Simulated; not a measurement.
# Mg2C2Ni6, r2SCAN: a self-consistent calculation at fixed positions

Program: an electronic-structure code (development build), plane waves with its own PAW datasets. The cell is disordered. It was generated, and needn't be a real material.

## Input

Lengths are in Å, energies in eV and positions fractional. Keys for the starting density, mixing and convergence are left out.

```yaml
crystal:
  lattice:
    - [4.720441, -0.27235, -0.955639]
    - [-0.404872, 4.893985, -0.452079]
    - [0.174317, 0.191913, 4.81754]
  atoms:
    - { symbol: Mg, position: [0.009697, 0.793846, 0.860881] }
    - { symbol: Mg, position: [0.571991, 0.276775, 0.445498] }
    - { symbol: C, position: [0.768592, 0.929486, 0.513972] }
    - { symbol: C, position: [0.413617, 0.492018, 0.765537] }
    - { symbol: Ni, position: [0.332844, 0.569817, 0.156265] }
    - { symbol: Ni, position: [0.366808, 0.84066, 0.570572] }
    - { symbol: Ni, position: [0.089409, 0.236141, 0.533309] }
    - { symbol: Ni, position: [0.931906, 0.622005, 0.343306] }
    - { symbol: Ni, position: [0.778465, 0.350071, 0.932677] }
    - { symbol: Ni, position: [0.648154, 0.936519, 0.096982] }
kpoints:
  mp_grid: { grid: [4, 4, 4], shift: [0.5, 0.5, 0.5] }
magnetization:
  spin_polarized: false
scf:
  occupations: { method: fermi_dirac }
  lower_state_search: "off"
hamiltonian:
  pseudopotentials: { kind: paw }
  xc: r2scan
total_charge: 1
basis:
  ecutwfc: 500
```

## Result

- Free energy: -39436.0472 eV per cell, -3943.6047 eV per atom (its zero depends on the PAW datasets)
- Energy extrapolated to zero smearing: -39435.9275 eV per cell
- Valence electrons: 135
- k-points at the start of the run: 32
- Spin: not polarised

Electrons near each atom are the smooth valence density's integral over a sphere (radii in Å: Mg 1.40, C 1.06, Ni 1.38). The spheres may overlap, only waves up to 11 Å⁻¹ are summed, and the values aren't ionic charges.

| Atom | Electrons |
|---|---|
| Mg 1 | 9.52 |
| Mg 2 | 9.84 |
| C 3 | 3.78 |
| C 4 | 3.61 |
| Ni 5 | 17.88 |
| Ni 6 | 18.06 |
| Ni 7 | 17.90 |
| Ni 8 | 18.13 |
| Ni 9 | 17.77 |
| Ni 10 | 17.83 |

Long-wave Fourier components of the smooth valence density, as its integral over the cell times exp(-iG·r), in electrons:

| h k l | d, Å | Re | Im |
|---|---|---|---|
| 0 1 0 | 4.883 | -10.1 | 9.73 |
| 0 0 1 | 4.745 | -7.79 | -11.9 |
| 1 0 0 | 4.718 | 1.18 | 5.65 |
| 1 0 -1 | 3.678 | -13.0 | 18.4 |
| 1 -1 0 | 3.636 | -23.3 | 11.7 |
| 0 1 -1 | 3.540 | -18.2 | -6.22 |
| 0 1 1 | 3.280 | 4.41 | 16.8 |
| 1 1 0 | 3.193 | 1.04 | 0.36 |
| 1 0 1 | 3.090 | -4.18 | 27.4 |
| 1 -1 -1 | 2.999 | -13.9 | 7.45 |
| 1 1 -1 | 2.881 | -8.00 | 4.57 |
| 1 -1 1 | 2.785 | 4.77 | 7.24 |
| 1 1 1 | 2.466 | 31.6 | 30.0 |
| 0 2 0 | 2.441 | -12.9 | 14.7 |

This state isn't known to be the ground state.
